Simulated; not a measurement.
# Mg2Bi2Yb, r2SCAN: a self-consistent calculation at fixed positions

Program: an electronic-structure code (development build), plane waves with its own PAW datasets. The cell is a crystal's, with a point defect. It was generated, and needn't be a real material.

## Input

Lengths are in Å, energies in eV and positions fractional. Keys for the starting density, mixing and convergence are left out.

```yaml
crystal:
  lattice:
    - [2.209715, 3.875128, 0.150612]
    - [-2.326255, 3.942412, -0.024965]
    - [0.284044, 0.117358, 7.631126]
  atoms:
    - { symbol: Mg, position: [0.97013, 0.030776, 0.991882] }
    - { symbol: Bi, position: [0.68931, 0.660279, 0.26114] }
    - { symbol: Bi, position: [0.347834, 0.308445, 0.757329] }
    - { symbol: Mg, position: [0.687001, 0.679133, 0.651438] }
    - { symbol: Yb, position: [0.310315, 0.344153, 0.39041] }
kpoints:
  mp_grid: { grid: [5, 5, 3], shift: [0.5, 0.5, 0.5] }
magnetization:
  spin_polarized: false
scf:
  occupations: { method: methfessel_paxton, width: 0.1093 }
  lower_state_search: standard
hamiltonian:
  pseudopotentials: { kind: paw }
  xc: r2scan
basis:
  ecutwfc: 500
```

## Result

- Free energy: -42481.4359 eV per cell, -8496.2872 eV per atom (its zero depends on the PAW datasets)
- Energy extrapolated to zero smearing: -42481.4464 eV per cell
- Valence electrons: 74
- k-points at the start of the run: 38
- Spin: not polarised

Electrons near each atom are the smooth valence density's integral over a sphere (radii in Å: Mg 1.40, Bi 1.40, Yb 1.40). The spheres may overlap, only waves up to 11 Å⁻¹ are summed, and the values aren't ionic charges.

| Atom | Electrons |
|---|---|
| Mg 1 | 8.63 |
| Bi 2 | 13.24 |
| Bi 3 | 13.21 |
| Mg 4 | 9.09 |
| Yb 5 | 22.34 |

Long-wave Fourier components of the smooth valence density, as its integral over the cell times exp(-iG·r), in electrons:

| h k l | d, Å | Re | Im |
|---|---|---|---|
| 0 0 1 | 7.611 | -13.7 | -6.20 |
| 0 1 0 | 3.970 | -15.4 | -11.0 |
| 1 1 0 | 3.906 | -19.7 | 9.81 |
| 1 0 0 | 3.863 | -11.8 | -7.59 |
| 0 0 2 | 3.806 | -11.1 | 13.9 |
| 0 1 -1 | 3.595 | 15.5 | -0.60 |
| 1 0 1 | 3.564 | 14.2 | 9.56 |
| 1 1 1 | 3.523 | 17.1 | -4.34 |
| 0 1 1 | 3.450 | 18.5 | 10.7 |
| 1 1 -1 | 3.429 | 19.3 | -10.1 |
| 1 0 -1 | 3.336 | 14.3 | 8.71 |
| 1 0 2 | 2.829 | 33.3 | -7.76 |
| 0 1 -2 | 2.819 | -6.27 | 0.79 |
| 1 1 2 | 2.772 | -2.60 | -0.71 |

This state isn't known to be the ground state.
